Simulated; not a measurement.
# Cs2Pt4Al, PBE: a self-consistent calculation at fixed positions

Program: an electronic-structure code (development build), plane waves with its own PAW datasets. The cell is a known structure type with other elements put in, then strained and with its atoms displaced. It was generated, and needn't be a real material.

## Input

Lengths are in Å, energies in eV and positions fractional. Keys for the starting density, mixing and convergence are left out.

```yaml
crystal:
  lattice:
    - [-0.015785, 4.801741, -0.061429]
    - [4.678554, -0.015785, -0.003503]
    - [2.337363, 2.497835, -8.021462]
  atoms:
    - { symbol: Cs, position: [0.328435, 0.326144, 0.288749] }
    - { symbol: Cs, position: [0.663735, 0.649219, 0.701663] }
    - { symbol: Pt, position: [0.490363, 0.987173, 0.022617] }
    - { symbol: Pt, position: [0.003668, 0.474458, 0.008816] }
    - { symbol: Al, position: [0.000716, 0.006048, 0.014233] }
    - { symbol: Pt, position: [0.148739, 0.125823, 0.712401] }
    - { symbol: Pt, position: [0.890069, 0.855495, 0.291362] }
kpoints:
  mp_grid: { grid: [4, 4, 3], shift: [0.5, 0.5, 0.0] }
magnetization:
  spin_polarized: false
scf:
  occupations: { method: cold, width: 0.0743 }
  lower_state_search: "off"
hamiltonian:
  pseudopotentials: { kind: paw }
  xc: pbe
basis:
  ecutwfc: 420
```

## Result

- Free energy: -61967.8146 eV per cell, -8852.5449 eV per atom (its zero depends on the PAW datasets)
- Energy extrapolated to zero smearing: -61967.8134 eV per cell
- Valence electrons: 93
- k-points at the start of the run: 24
- Spin: not polarised

Electrons near each atom are the smooth valence density's integral over a sphere (radii in Å: Cs 1.40, Pt 1.40, Al 1.40). The spheres may overlap, only waves up to 11 Å⁻¹ are summed, and the values aren't ionic charges.

| Atom | Electrons |
|---|---|
| Cs 1 | 6.75 |
| Cs 2 | 6.71 |
| Pt 3 | 16.92 |
| Pt 4 | 16.97 |
| Al 5 | 3.44 |
| Pt 6 | 16.83 |
| Pt 7 | 16.95 |

Long-wave Fourier components of the smooth valence density, as its integral over the cell times exp(-iG·r), in electrons:

| h k l | d, Å | Re | Im |
|---|---|---|---|
| 0 0 1 | 7.987 | 23.4 | -3.51 |
| 1 0 1 | 4.630 | 9.20 | -2.56 |
| 1 0 0 | 4.565 | 15.8 | -3.77 |
| 0 1 1 | 4.492 | 10.5 | -2.58 |
| 0 1 0 | 4.488 | 14.8 | -0.58 |
| 0 0 2 | 3.994 | -4.51 | -5.40 |
| 1 0 2 | 3.612 | -15.5 | 4.99 |
| 1 0 -1 | 3.520 | -12.8 | 0.33 |
| 0 1 2 | 3.517 | -15.7 | -3.24 |
| 0 1 -1 | 3.512 | -13.6 | -1.10 |
| 1 -1 0 | 3.362 | 7.91 | -2.20 |
| 1 1 1 | 3.339 | 7.44 | -1.98 |
| 1 -1 1 | 3.117 | -29.1 | 5.72 |
| 1 1 2 | 3.102 | -30.8 | 1.82 |

This state isn't known to be the ground state.
